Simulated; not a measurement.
# Ni3In3La3, r2SCAN: a self-consistent calculation at fixed positions

Program: an electronic-structure code (development build), plane waves with its own PAW datasets. The cell is a known structure type with other elements put in, then strained and with its atoms displaced. It was generated, and needn't be a real material.

## Input

Lengths are in Å, energies in eV and positions fractional. Keys for the starting density, mixing and convergence are left out.

```yaml
crystal:
  lattice:
    - [7.578075, 0.100873, 0.020034]
    - [-3.701678, 6.489018, 0.052469]
    - [0.011188, 0.040292, 4.252048]
  atoms:
    - { symbol: Ni, position: [0.025704, 0.070816, 0.474573] }
    - { symbol: In, position: [0.236885, 0.011185, 0.014935] }
    - { symbol: In, position: [0.701844, 0.72981, 0.026377] }
    - { symbol: In, position: [0.964735, 0.248575, 0.007442] }
    - { symbol: Ni, position: [0.289061, 0.693532, 0.089898] }
    - { symbol: Ni, position: [0.618194, 0.2883, 7.9e-05] }
    - { symbol: La, position: [0.566778, 0.021769, 0.467738] }
    - { symbol: La, position: [0.359179, 0.389302, 0.497261] }
    - { symbol: La, position: [0.957914, 0.561779, 0.519099] }
kpoints:
  mp_grid: { grid: [3, 3, 4], shift: [0.5, 0.0, 0.5] }
magnetization:
  spin_polarized: true
  magnetic_field: -284.6
scf:
  occupations: { method: fermi_dirac }
hamiltonian:
  pseudopotentials: { kind: paw }
  xc: r2scan
basis:
  ecutwfc: 500
```

## Result

- Free energy: -53168.7063 eV per cell, -5907.6340 eV per atom (its zero depends on the PAW datasets)
- Energy extrapolated to zero smearing: -53168.5877 eV per cell
- Valence electrons: 126
- k-points at the start of the run: 18
- Spin: collinear
- Total spin moment of the cell: about -0.3 μB

Electrons near each atom are the smooth valence density's integral over a sphere (radii in Å: Ni 1.38, In 1.40, La 1.40). The spheres may overlap, only waves up to 11 Å⁻¹ are summed, and the values aren't ionic charges. The spin moments are the program's own, from other spheres that don't overlap.

| Atom | Electrons | Spin moment, μB |
|---|---|---|
| Ni 1 | 17.64 | -0.03 |
| In 2 | 11.65 | 0.00 |
| In 3 | 11.43 | -0.01 |
| In 4 | 11.65 | 0.00 |
| Ni 5 | 17.52 | -0.02 |
| Ni 6 | 17.64 | -0.01 |
| La 7 | 8.29 | -0.01 |
| La 8 | 8.34 | -0.01 |
| La 9 | 8.21 | -0.01 |

Long-wave Fourier components of the smooth valence density, as its integral over the cell times exp(-iG·r), in electrons:

| h k l | d, Å | Re | Im |
|---|---|---|---|
| 1 0 0 | 6.632 | 3.79 | -6.61 |
| 0 1 0 | 6.537 | 9.38 | -12.2 |
| 1 -1 0 | 6.481 | -1.96 | 0.14 |
| 0 0 1 | 4.251 | 23.4 | -14.5 |
| 1 1 0 | 3.822 | 23.4 | -11.1 |
| 2 -1 0 | 3.788 | 21.8 | 17.8 |
| 1 -2 0 | 3.735 | 23.9 | 3.37 |
| 1 0 1 | 3.602 | -25.9 | 3.58 |
| 0 1 1 | 3.595 | -2.68 | 3.38 |
| 1 -1 -1 | 3.563 | -25.3 | -11.1 |
| 1 0 -1 | 3.557 | -11.5 | 1.14 |
| 1 -1 1 | 3.546 | -14.0 | -4.58 |
| 0 1 -1 | 3.534 | -16.6 | 6.38 |
| 2 0 0 | 3.316 | 0.90 | -11.2 |

This state isn't known to be the ground state.
